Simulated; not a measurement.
# Sr2H2C2, r2SCAN: a self-consistent calculation at fixed positions

Program: an electronic-structure code (development build), plane waves with its own PAW datasets. The cell is a known structure type with other elements put in, at an estimated volume, with no exact symmetry. It was generated, and needn't be a real material.

## Input

Lengths are in Å, energies in eV and positions fractional. Keys for the starting density, mixing and convergence are left out.

```yaml
crystal:
  lattice:
    - [3.6745676, 0.00110949, 0.00139874]
    - [0.00110949, 3.59942476, 0.02321937]
    - [0.00270444, 0.04488828, 7.07326892]
  atoms:
    - { symbol: Sr, position: [0.995748, 0.503035, 0.198641] }
    - { symbol: Sr, position: [0.490021, 0.000734, 0.800906] }
    - { symbol: H, position: [0.009237, 0.991153, 0.993105] }
    - { symbol: H, position: [0.499374, 0.496883, 0.005419] }
    - { symbol: C, position: [0.00163, 0.501881, 0.700387] }
    - { symbol: C, position: [0.502867, 0.009498, 0.298554] }
kpoints:
  mp_grid: { grid: [5, 5, 3], shift: [0.5, 0.5, 0.0] }
magnetization:
  spin_polarized: false
scf:
  occupations: { method: cold, width: 0.1548 }
  lower_state_search: "off"
hamiltonian:
  pseudopotentials: { kind: paw }
  xc: r2scan
basis:
  ecutwfc: 500
```

## Result

- Free energy: -7636.7280 eV per cell, -1272.7880 eV per atom (its zero depends on the PAW datasets)
- Energy extrapolated to zero smearing: -7636.7268 eV per cell
- Valence electrons: 30
- k-points at the start of the run: 38
- Spin: not polarised

Electrons near each atom are the smooth valence density's integral over a sphere (radii in Å: Sr 1.40, H 0.66, C 1.06). The spheres may overlap, only waves up to 11 Å⁻¹ are summed, and the values aren't ionic charges.

| Atom | Electrons |
|---|---|
| Sr 1 | 8.21 |
| Sr 2 | 8.22 |
| H 3 | 0.68 |
| H 4 | 0.68 |
| C 5 | 3.18 |
| C 6 | 3.18 |

Long-wave Fourier components of the smooth valence density, as its integral over the cell times exp(-iG·r), in electrons:

| h k l | d, Å | Re | Im |
|---|---|---|---|
| 0 0 1 | 7.073 | 5.09 | 0.01 |
| 1 0 0 | 3.675 | 0.01 | -0.24 |
| 0 1 0 | 3.599 | 0.00 | -0.02 |
| 0 0 2 | 3.536 | -11.6 | -0.04 |
| 1 0 1 | 3.262 | 0.50 | -5.10 |
| 1 0 -1 | 3.260 | -0.50 | 4.87 |
| 0 1 1 | 3.224 | -0.06 | 5.13 |
| 0 1 -1 | 3.191 | 0.06 | -4.89 |
| 1 1 0 | 2.572 | -9.63 | -0.04 |
| 1 -1 0 | 2.571 | -9.62 | -0.58 |
| 1 0 2 | 2.549 | 0.19 | -6.36 |
| 1 0 -2 | 2.547 | -0.15 | 6.46 |
| 0 1 2 | 2.539 | 0.10 | 6.65 |
| 0 1 -2 | 2.506 | -0.15 | -6.42 |

This state isn't known to be the ground state.
